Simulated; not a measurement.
# Si4Nb4Ir4, PBE: a self-consistent calculation at fixed positions

Program: an electronic-structure code (development build), plane waves with its own PAW datasets. The cell is strained, with displaced atoms. It was generated, and needn't be a real material.

## Input

Lengths are in Å, energies in eV and positions fractional. Keys for the starting density, mixing and convergence are left out.

```yaml
crystal:
  lattice:
    - [6.374069, -0.025638, -0.063372]
    - [-0.015172, 3.694877, -0.022634]
    - [-0.071913, -0.043403, 7.283431]
  atoms:
    - { symbol: Si, position: [0.740912, 0.236365, 0.366658] }
    - { symbol: Si, position: [0.765059, 0.746921, 0.86986] }
    - { symbol: Si, position: [0.224838, 0.244582, 0.117048] }
    - { symbol: Si, position: [0.271629, 0.734051, 0.630561] }
    - { symbol: Nb, position: [0.975819, 0.254924, 0.669615] }
    - { symbol: Nb, position: [0.528729, 0.754925, 0.171692] }
    - { symbol: Nb, position: [0.476378, 0.234327, 0.824029] }
    - { symbol: Nb, position: [0.018169, 0.735246, 0.32354] }
    - { symbol: Ir, position: [0.355696, 0.246138, 0.446791] }
    - { symbol: Ir, position: [0.14693, 0.753074, 0.926797] }
    - { symbol: Ir, position: [0.852596, 0.262915, 0.053147] }
    - { symbol: Ir, position: [0.638616, 0.752365, 0.568775] }
kpoints:
  mp_grid: { grid: [3, 5, 3], shift: [0.5, 0.0, 0.5] }
magnetization:
  spin_polarized: false
scf:
  occupations: { method: fermi_dirac }
  lower_state_search: "off"
hamiltonian:
  pseudopotentials: { kind: paw }
  xc: pbe
basis:
  ecutwfc: 420
```

## Result

- Free energy: -68503.1479 eV per cell, -5708.5957 eV per atom (its zero depends on the PAW datasets)
- Energy extrapolated to zero smearing: -68503.0896 eV per cell
- Valence electrons: 136
- k-points at the start of the run: 23
- Spin: not polarised

Electrons near each atom are the smooth valence density's integral over a sphere (radii in Å: Si 1.40, Nb 1.40, Ir 1.40). The spheres may overlap, only waves up to 11 Å⁻¹ are summed, and the values aren't ionic charges.

| Atom | Electrons |
|---|---|
| Si 1 | 4.25 |
| Si 2 | 4.51 |
| Si 3 | 4.28 |
| Si 4 | 4.57 |
| Nb 5 | 11.46 |
| Nb 6 | 11.41 |
| Nb 7 | 11.53 |
| Nb 8 | 11.43 |
| Ir 9 | 16.41 |
| Ir 10 | 16.52 |
| Ir 11 | 16.52 |
| Ir 12 | 16.48 |

Long-wave Fourier components of the smooth valence density, as the integral over the cell of the density times exp(-iG·r), in electrons:

| h k l | d, Å | Re | Im |
|---|---|---|---|
| 0 0 1 | 7.282 | -0.06 | 3.27 |
| 1 0 0 | 6.373 | -0.57 | 0.50 |
| 1 0 -1 | 4.844 | 12.5 | 1.71 |
| 1 0 1 | 4.749 | 14.9 | 0.49 |
| 0 1 0 | 3.695 | -0.22 | 0.05 |
| 0 0 2 | 3.641 | 14.2 | -0.24 |
| 0 1 -1 | 3.311 | -6.06 | -0.71 |
| 0 1 1 | 3.279 | 5.76 | 1.29 |
| 1 -1 0 | 3.208 | -2.49 | -0.36 |
| 1 0 -2 | 3.189 | -22.1 | -2.40 |
| 2 0 0 | 3.187 | 12.3 | -0.03 |
| 1 1 0 | 3.185 | -2.49 | -1.19 |
| 1 0 2 | 3.135 | 20.8 | 1.96 |
| 2 0 -1 | 2.941 | -8.34 | -0.23 |

This state isn't known to be the ground state.
